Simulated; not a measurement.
# TbAl2Si2, PBE: a self-consistent calculation at fixed positions

Program: an electronic-structure code (development build), plane waves with its own PAW datasets. The cell is strained, with displaced atoms. It was generated, and needn't be a real material.

## Input

Lengths are in Å, energies in eV and positions fractional. Keys for the starting density, mixing and convergence are left out.

```yaml
crystal:
  lattice:
    - [2.08967, 3.520629, 0.007159]
    - [-2.02994, 3.486144, 0.028124]
    - [-0.03305, 0.032114, 6.443949]
  atoms:
    - { symbol: Tb, position: [0.98772, 0.009099, 0.992306] }
    - { symbol: Al, position: [0.312611, 0.352888, 0.63747] }
    - { symbol: Al, position: [0.665287, 0.630243, 0.346476] }
    - { symbol: Si, position: [0.337085, 0.320514, 0.25451] }
    - { symbol: Si, position: [0.689608, 0.638164, 0.741934] }
kpoints:
  mp_grid: { grid: [5, 5, 3], shift: [0.0, 0.0, 0.0] }
magnetization:
  spin_polarized: false
scf:
  occupations: { method: fermi_dirac }
  lower_state_search: "off"
hamiltonian:
  pseudopotentials: { kind: paw }
  xc: pbe
basis:
  ecutwfc: 420
```

## Result

- Free energy: -12286.9090 eV per cell, -2457.3818 eV per atom (its zero depends on the PAW datasets)
- Energy extrapolated to zero smearing: -12286.4910 eV per cell
- Valence electrons: 33
- k-points at the start of the run: 38
- Spin: not polarised

Electrons near each atom are the smooth valence density's integral over a sphere (radii in Å: Tb 1.40, Al 1.40, Si 1.40). The spheres may overlap, only waves up to 11 Å⁻¹ are summed, and the values aren't ionic charges.

| Atom | Electrons |
|---|---|
| Tb 1 | 17.01 |
| Al 2 | 2.34 |
| Al 3 | 2.34 |
| Si 4 | 3.67 |
| Si 5 | 3.66 |

Long-wave Fourier components of the smooth valence density, as its integral over the cell times exp(-iG·r), in electrons:

| h k l | d, Å | Re | Im |
|---|---|---|---|
| 0 0 1 | 6.443 | 13.9 | 0.68 |
| 1 0 0 | 3.577 | 10.8 | 1.10 |
| 0 1 0 | 3.525 | 10.1 | -1.07 |
| 1 1 0 | 3.503 | 10.6 | 0.10 |
| 0 0 2 | 3.222 | 9.14 | 1.10 |
| 1 0 -1 | 3.133 | 13.8 | 0.10 |
| 1 0 1 | 3.123 | 10.8 | 1.84 |
| 0 1 1 | 3.111 | 11.1 | -0.28 |
| 1 1 1 | 3.091 | 13.5 | 0.81 |
| 0 1 -1 | 3.074 | 13.6 | -0.99 |
| 1 1 -1 | 3.064 | 10.8 | -0.33 |
| 1 0 -2 | 2.398 | 9.96 | -0.22 |
| 0 1 2 | 2.395 | 10.0 | 0.46 |
| 1 0 2 | 2.389 | 9.75 | 1.57 |

This state isn't known to be the ground state.
